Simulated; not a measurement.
# Os4La2, a composed functional: a self-consistent calculation at fixed positions

Program: an electronic-structure code (development build), plane waves with its own PAW datasets. The cell is a known structure type with other elements put in, then strained and with its atoms displaced. It was generated, and needn't be a real material.

## Input

Lengths are in Å, energies in eV and positions fractional. Keys for the starting density, mixing and convergence are left out.

```yaml
crystal:
  lattice:
    - [-0.004121, 3.961758, 3.825326]
    - [3.843078, 0.028121, 3.793084]
    - [3.827558, 3.913996, 0.043641]
  atoms:
    - { symbol: Os, position: [0.622585, 0.619033, 0.641012], spin: 2.0 }
    - { symbol: Os, position: [0.117081, 0.626191, 0.63525], spin: -2.0 }
    - { symbol: Os, position: [0.632728, 0.615862, 0.120182], spin: 2.0 }
    - { symbol: Os, position: [0.630203, 0.127503, 0.629305], spin: -2.0 }
    - { symbol: La, position: [0.992449, 0.007608, 0.00764] }
    - { symbol: La, position: [0.256192, 0.255943, 0.240548] }
kpoints:
  mp_grid: { grid: [4, 4, 4], shift: [0, 0, 0] }
magnetization:
  spin_polarized: true
scf:
  occupations: { method: fermi_dirac }
hamiltonian:
  pseudopotentials: { kind: paw }
  xc:
    exchange: pbe
    correlation: pbe
    exx: { coeff: 0.329, omega: 0.225 }
basis:
  ecutwfc: 420
```

## Result

- Free energy: -58056.7474 eV per cell, -9676.1246 eV per atom (its zero depends on the PAW datasets)
- Energy extrapolated to zero smearing: -58056.6847 eV per cell
- Valence electrons: 86
- k-points at the start of the run: 36
- Spin: collinear
- Total spin moment of the cell: about -1.1 μB

Electrons near each atom are the smooth valence density's integral over a sphere (radii in Å: Os 1.40, La 1.40). The spheres may overlap, only waves up to 11 Å⁻¹ are summed, and the values aren't ionic charges. The spin moments are the program's own, from other spheres that don't overlap.

| Atom | Electrons | Spin moment, μB |
|---|---|---|
| Os 1 | 14.96 | -0.29 |
| Os 2 | 14.95 | -0.27 |
| Os 3 | 14.97 | -0.30 |
| Os 4 | 14.95 | -0.31 |
| La 5 | 8.36 | 0.04 |
| La 6 | 8.36 | 0.04 |

Long-wave Fourier components of the smooth valence density, as its integral over the cell times exp(-iG·r), in electrons:

| h k l | d, Å | Re | Im |
|---|---|---|---|
| 1 0 0 | 4.475 | -9.88 | 11.9 |
| 1 1 1 | 4.470 | -10.6 | -10.8 |
| 0 1 0 | 4.426 | -11.7 | 9.36 |
| 0 0 1 | 4.403 | -8.22 | 12.1 |
| 1 0 1 | 3.923 | -1.28 | -0.07 |
| 0 1 1 | 3.837 | -2.05 | -0.71 |
| 1 1 0 | 3.787 | 0.78 | 0.43 |
| 2 1 1 | 2.752 | 6.55 | -1.13 |
| 1 -1 0 | 2.750 | 6.55 | -1.10 |
| 1 1 2 | 2.736 | 6.53 | -1.09 |
| 1 2 1 | 2.700 | 6.25 | 0.89 |
| 0 1 -1 | 2.698 | 6.19 | 0.98 |
| 1 0 -1 | 2.691 | 6.22 | 0.58 |
| 2 0 1 | 2.369 | 12.3 | 11.8 |

This state isn't known to be the ground state.
